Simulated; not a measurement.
# Ti5Co10Sn5Sb3P3, r2SCAN +U: a self-consistent calculation at fixed positions

Program: an electronic-structure code (development build), plane waves with its own PAW datasets. The cell is a stack of two films. It was generated, and needn't be a real material.

## Input

Lengths are in Å, energies in eV and positions fractional. Keys for the starting density, mixing and convergence are left out.

```yaml
crystal:
  lattice:
    - [4.270727, 0.074304, -0.037372]
    - [2.071015, -3.86231, -0.014165]
    - [-0.246999, -0.034506, 28.859255]
  atoms:
    - { symbol: Ti, position: [0.651038, 0.22172, 0.080515] }
    - { symbol: Ti, position: [0.981759, 0.553847, 0.203161] }
    - { symbol: Ti, position: [0.334862, 0.858187, 0.314513] }
    - { symbol: Ti, position: [0.578074, 0.278379, 0.44731] }
    - { symbol: Ti, position: [0.84755, 0.628909, 0.561464] }
    - { symbol: Co, position: [0.019555, 0.534376, 0.101506] }
    - { symbol: Co, position: [0.272338, 0.003853, 0.219965] }
    - { symbol: Co, position: [0.548633, 0.264851, 0.349766] }
    - { symbol: Co, position: [0.917364, 0.628241, 0.469988] }
    - { symbol: Co, position: [0.296964, 0.94471, 0.597366] }
    - { symbol: Sn, position: [0.950104, 0.569072, 0.023709] }
    - { symbol: Sn, position: [0.253278, 0.943218, 0.13899] }
    - { symbol: Sn, position: [0.600686, 0.271035, 0.262345] }
    - { symbol: Sn, position: [0.925205, 0.589804, 0.382454] }
    - { symbol: Sn, position: [0.239903, 0.968204, 0.501767] }
    - { symbol: Co, position: [0.207766, 0.946504, 0.042686] }
    - { symbol: Co, position: [0.607971, 0.28819, 0.165219] }
    - { symbol: Co, position: [0.918827, 0.545828, 0.28548] }
    - { symbol: Co, position: [0.274467, 0.924034, 0.417351] }
    - { symbol: Co, position: [0.704168, 0.182054, 0.53163] }
    - { symbol: Sb, position: [0.270191, 0.262338, 0.663503] }
    - { symbol: Sb, position: [0.545249, 0.644644, 0.783477] }
    - { symbol: Sb, position: [0.856206, 0.9848, 0.92267] }
    - { symbol: P, position: [0.547656, 0.617139, 0.694223] }
    - { symbol: P, position: [0.891313, 0.018842, 0.817743] }
    - { symbol: P, position: [0.22756, 0.239399, 0.936703] }
kpoints:
  mp_grid: { grid: [5, 5, 1], shift: [0.0, 0.5, 0.0] }
magnetization:
  spin_polarized: false
scf:
  occupations: { method: methfessel_paxton, width: 0.0665 }
  lower_state_search: "off"
hamiltonian:
  pseudopotentials: { kind: paw }
  xc: r2scan
  hubbard:
    projectors: all-electron-ortho-atomic
    sites: [{ species: Ti, l: d, u_eff: 1.13 }]
basis:
  ecutwfc: 500
```

## Result

- Free energy: -115792.2273 eV per cell, -4453.5472 eV per atom (its zero depends on the PAW datasets)
- Energy extrapolated to zero smearing: -115792.2270 eV per cell
- Valence electrons: 360
- k-points at the start of the run: 13
- Spin: not polarised

Electrons near each atom are the smooth valence density's integral over a sphere (radii in Å: Ti 1.40, Co 1.39, Sn 1.40, Sb 1.40, P 1.39). The spheres may overlap, only waves up to 11 Å⁻¹ are summed, and the values aren't ionic charges.

| Atom | Electrons |
|---|---|
| Ti 1 | 11.01 |
| Ti 2 | 11.09 |
| Ti 3 | 10.92 |
| Ti 4 | 10.98 |
| Ti 5 | 10.87 |
| Co 6 | 17.04 |
| Co 7 | 17.09 |
| Co 8 | 16.79 |
| Co 9 | 16.91 |
| Co 10 | 16.66 |
| Sn 11 | 12.57 |
| Sn 12 | 12.63 |
| Sn 13 | 12.67 |
| Sn 14 | 12.47 |
| Sn 15 | 12.73 |
| Co 16 | 16.78 |
| Co 17 | 16.84 |
| Co 18 | 17.08 |
| Co 19 | 16.79 |
| Co 20 | 17.06 |
| Sb 21 | 13.16 |
| Sb 22 | 13.01 |
| Sb 23 | 13.15 |
| P 24 | 4.44 |
| P 25 | 4.23 |
| P 26 | 4.56 |

Eigenvalues of the Hubbard occupation matrices (for one spin):

- Ti 1 3d: 0.18 0.19 0.32 0.35 0.39
- Ti 2 3d: 0.18 0.20 0.32 0.35 0.39
- Ti 3 3d: 0.18 0.19 0.30 0.37 0.39
- Ti 4 3d: 0.16 0.17 0.35 0.37 0.38
- Ti 5 3d: 0.20 0.22 0.28 0.32 0.37

Long-wave Fourier components of the smooth valence density, as its integral over the cell times exp(-iG·r), in electrons:

| h k l | d, Å | Re | Im |
|---|---|---|---|
| 0 0 1 | 28.856 | -36.0 | -92.5 |
| 0 0 2 | 14.428 | 23.2 | -25.8 |
| 0 0 3 | 9.619 | -18.3 | -10.8 |
| 0 0 4 | 7.214 | 6.49 | -15.1 |
| 0 0 5 | 5.771 | -5.46 | -7.68 |
| 0 0 6 | 4.809 | -12.4 | 3.88 |
| 0 0 7 | 4.122 | -23.6 | -8.20 |
| 0 1 0 | 3.898 | 13.1 | -6.48 |
| 0 1 1 | 3.864 | -18.6 | 11.9 |
| 0 1 -1 | 3.862 | 11.2 | -13.2 |
| 1 0 0 | 3.799 | 7.66 | -10.2 |
| 1 0 -1 | 3.774 | 24.7 | 7.47 |
| 0 1 2 | 3.765 | 10.8 | 6.37 |
| 0 1 -2 | 3.761 | 41.2 | 17.0 |

This state isn't known to be the ground state.
